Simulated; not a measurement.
# BaF6Nb, PBE: a self-consistent calculation at fixed positions

Program: an electronic-structure code (development build), plane waves with its own PAW datasets. The cell is a known structure type with other elements put in, at an estimated volume. It was generated, and needn't be a real material.

## Input

Lengths are in Å, energies in eV and positions fractional. Keys for the starting density, mixing and convergence are left out.

```yaml
crystal:
  lattice:
    - [3.839833, 2.21693, 2.656221]
    - [-3.839833, 2.21693, 2.656221]
    - [0.0, -4.43386, 2.656221]
  atoms:
    - { symbol: Ba, position: [0.0, 0.0, 0.0] }
    - { symbol: F, position: [0.208, 0.5809, 0.3068] }
    - { symbol: F, position: [0.3068, 0.208, 0.5809] }
    - { symbol: F, position: [0.5809, 0.3068, 0.208] }
    - { symbol: F, position: [0.792, 0.4191, 0.6932] }
    - { symbol: F, position: [0.6932, 0.792, 0.4191] }
    - { symbol: F, position: [0.4191, 0.6932, 0.792] }
    - { symbol: Nb, position: [0.5, 0.5, 0.5] }
kpoints:
  mp_grid: { grid: [4, 4, 4], shift: [0.0, 0.0, 0.0] }
magnetization:
  spin_polarized: false
scf:
  occupations: { method: fermi_dirac, width: 0.0432 }
  lower_state_search: "off"
hamiltonian:
  pseudopotentials: { kind: paw }
  xc: pbe
basis:
  ecutwfc: 420
```

## Result

- Free energy: -15359.3736 eV per cell, -1919.9217 eV per atom (its zero depends on the PAW datasets)
- Energy extrapolated to zero smearing: -15359.3399 eV per cell
- Valence electrons: 65
- k-points at the start of the run: 14
- Spin: not polarised

Electrons near each atom are the smooth valence density's integral over a sphere (radii in Å: Ba 1.40, F 0.96, Nb 1.40). The spheres may overlap, only waves up to 11 Å⁻¹ are summed, and the values aren't ionic charges.

| Atom | Electrons |
|---|---|
| Ba 1 | 7.26 |
| F 2 | 6.80 |
| F 3 | 6.80 |
| F 4 | 6.80 |
| F 5 | 6.80 |
| F 6 | 6.80 |
| F 7 | 6.80 |
| Nb 8 | 13.52 |

Long-wave Fourier components of the smooth valence density, as its integral over the cell times exp(-iG·r), in electrons:

| h k l | d, Å | Re | Im |
|---|---|---|---|
| 0 0 1 | 5.106 | -16.0 | 0.00 |
| 0 1 0 | 5.106 | -16.0 | 0.00 |
| 1 0 0 | 5.106 | -16.0 | 0.00 |
| 1 0 -1 | 3.840 | 12.7 | 0.00 |
| 1 -1 0 | 3.840 | 12.7 | 0.00 |
| 0 1 -1 | 3.840 | 12.7 | 0.00 |
| 0 1 1 | 3.418 | 11.9 | 0.00 |
| 1 0 1 | 3.418 | 11.9 | 0.00 |
| 1 1 0 | 3.418 | 11.9 | 0.00 |
| 1 1 -1 | 3.069 | -8.91 | 0.00 |
| 1 -1 1 | 3.069 | -8.91 | 0.00 |
| 1 -1 -1 | 3.069 | -8.91 | 0.00 |
| 1 1 1 | 2.656 | 22.2 | 0.00 |
| 0 0 2 | 2.553 | -2.85 | 0.00 |

This state isn't known to be the ground state.
